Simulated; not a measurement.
# Lu2B2O7, r2SCAN: a self-consistent calculation at fixed positions

Program: an electronic-structure code (development build), plane waves with its own PAW datasets. The cell is a known structure type with other elements put in, at an estimated volume. It was generated, and needn't be a real material.

## Input

Lengths are in Å, energies in eV and positions fractional. Keys for the starting density, mixing and convergence are left out.

```yaml
crystal:
  lattice:
    - [3.258653, 4.257646, 0.0]
    - [3.258653, -4.257646, 0.0]
    - [0.943313, 0.0, -4.441754]
  atoms:
    - { symbol: Lu, position: [0.30718, 0.69282, 0.0] }
    - { symbol: Lu, position: [0.69282, 0.30718, 0.0] }
    - { symbol: B, position: [0.2196, 0.2196, 0.5879] }
    - { symbol: B, position: [0.7804, 0.7804, 0.4121] }
    - { symbol: O, position: [0.0, 0.0, 0.5] }
    - { symbol: O, position: [0.3832, 0.3832, 0.2844] }
    - { symbol: O, position: [0.6168, 0.6168, 0.7156] }
    - { symbol: O, position: [0.3877, 0.0857, 0.78] }
    - { symbol: O, position: [0.9143, 0.6123, 0.22] }
    - { symbol: O, position: [0.6123, 0.9143, 0.22] }
    - { symbol: O, position: [0.0857, 0.3877, 0.78] }
kpoints:
  mp_grid: { grid: [4, 4, 4], shift: [0.5, 0.5, 0.0] }
magnetization:
  spin_polarized: false
scf:
  occupations: { method: fermi_dirac, width: 0.0117 }
  lower_state_search: "off"
hamiltonian:
  pseudopotentials: { kind: paw }
  xc: r2scan
basis:
  ecutwfc: 500
```

## Result

- Free energy: -33790.5862 eV per cell, -3071.8715 eV per atom (its zero depends on the PAW datasets)
- Energy extrapolated to zero smearing: -33790.5825 eV per cell
- Valence electrons: 98
- k-points at the start of the run: 22
- Spin: not polarised

Electrons near each atom are the smooth valence density's integral over a sphere (radii in Å: Lu 1.40, B 1.15, O 0.95). The spheres may overlap, only waves up to 11 Å⁻¹ are summed, and the values aren't ionic charges.

| Atom | Electrons |
|---|---|
| Lu 1 | 23.30 |
| Lu 2 | 23.30 |
| B 3 | 3.90 |
| B 4 | 3.90 |
| O 5 | 5.73 |
| O 6 | 5.79 |
| O 7 | 5.79 |
| O 8 | 5.80 |
| O 9 | 5.80 |
| O 10 | 5.80 |
| O 11 | 5.80 |

Long-wave Fourier components of the smooth valence density, as its integral over the cell times exp(-iG·r), in electrons:

| h k l | d, Å | Re | Im |
|---|---|---|---|
| 0 1 0 | 5.103 | -15.8 | 0.00 |
| 1 0 0 | 5.103 | -15.8 | 0.00 |
| 0 0 1 | 4.442 | 34.3 | 0.00 |
| 1 -1 0 | 4.258 | -17.9 | 0.00 |
| 0 1 1 | 3.666 | -10.6 | 0.00 |
| 1 0 1 | 3.666 | -10.6 | 0.00 |
| 1 1 0 | 3.188 | 20.3 | 0.00 |
| 0 1 -1 | 3.104 | -21.3 | 0.00 |
| 1 0 -1 | 3.104 | -21.3 | 0.00 |
| 1 -1 1 | 3.074 | -35.7 | 0.00 |
| 1 -1 -1 | 3.074 | -35.7 | 0.00 |
| 1 1 1 | 2.890 | 39.3 | 0.00 |
| 1 -2 0 | 2.593 | 24.7 | 0.00 |
| 2 -1 0 | 2.593 | 24.7 | 0.00 |

This state isn't known to be the ground state.
